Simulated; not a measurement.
# Br4Zn2, r2SCAN: a self-consistent calculation at fixed positions

Program: an electronic-structure code (development build), plane waves with its own PAW datasets. The cell is a known structure type with other elements put in, then strained and with its atoms displaced. It was generated, and needn't be a real material.

## Input

Lengths are in Å, energies in eV and positions fractional. Keys for the starting density, mixing and convergence are left out.

```yaml
crystal:
  lattice:
    - [0.017079, 5.461672, -0.035589]
    - [5.478548, 0.017079, 0.0224]
    - [2.72638, 2.773429, -5.358163]
  atoms:
    - { symbol: Br, position: [0.368342, 0.350149, 0.733761] }
    - { symbol: Br, position: [0.626722, 0.116751, 0.251071] }
    - { symbol: Br, position: [0.899816, 0.859024, 0.699124] }
    - { symbol: Br, position: [0.106266, 0.586246, 0.286309] }
    - { symbol: Zn, position: [0.034777, 0.974392, 0.006724] }
    - { symbol: Zn, position: [0.790241, 0.261702, 0.508632] }
kpoints:
  mp_grid: { grid: [4, 4, 4], shift: [0.0, 0.0, 0.0] }
magnetization:
  spin_polarized: false
scf:
  occupations: { method: fermi_dirac }
  lower_state_search: "off"
hamiltonian:
  pseudopotentials: { kind: paw }
  xc: r2scan
basis:
  ecutwfc: 500
```

## Result

- Free energy: -17827.4490 eV per cell, -2971.2415 eV per atom (its zero depends on the PAW datasets)
- Energy extrapolated to zero smearing: -17827.4490 eV per cell
- Valence electrons: 52
- k-points at the start of the run: 36
- Spin: not polarised

Electrons near each atom are the smooth valence density's integral over a sphere (radii in Å: Br 1.40, Zn 1.40). The spheres may overlap, only waves up to 11 Å⁻¹ are summed, and the values aren't ionic charges.

| Atom | Electrons |
|---|---|
| Br 1 | 6.24 |
| Br 2 | 6.14 |
| Br 3 | 6.17 |
| Br 4 | 6.46 |
| Zn 5 | 11.34 |
| Zn 6 | 11.92 |

Long-wave Fourier components of the smooth valence density, as its integral over the cell times exp(-iG·r), in electrons:

| h k l | d, Å | Re | Im |
|---|---|---|---|
| 0 0 1 | 5.351 | -3.45 | -0.05 |
| 0 1 0 | 4.893 | 8.96 | -9.46 |
| 1 0 1 | 4.890 | 6.35 | -11.9 |
| 0 1 1 | 4.861 | 11.0 | 10.4 |
| 1 0 0 | 4.839 | 13.4 | 7.42 |
| 1 1 1 | 3.880 | 0.91 | 0.96 |
| 1 -1 0 | 3.856 | -0.63 | -2.51 |
| 1 -1 1 | 3.150 | 17.4 | 6.88 |
| 1 1 2 | 3.146 | 19.1 | -16.6 |
| 1 1 0 | 3.136 | 15.0 | 8.88 |
| 1 -1 -1 | 3.106 | 14.4 | -15.6 |
| 1 0 2 | 3.005 | 12.3 | 5.50 |
| 0 1 -1 | 3.001 | 8.69 | 8.82 |
| 0 1 2 | 2.978 | 7.19 | -8.28 |

This state isn't known to be the ground state.
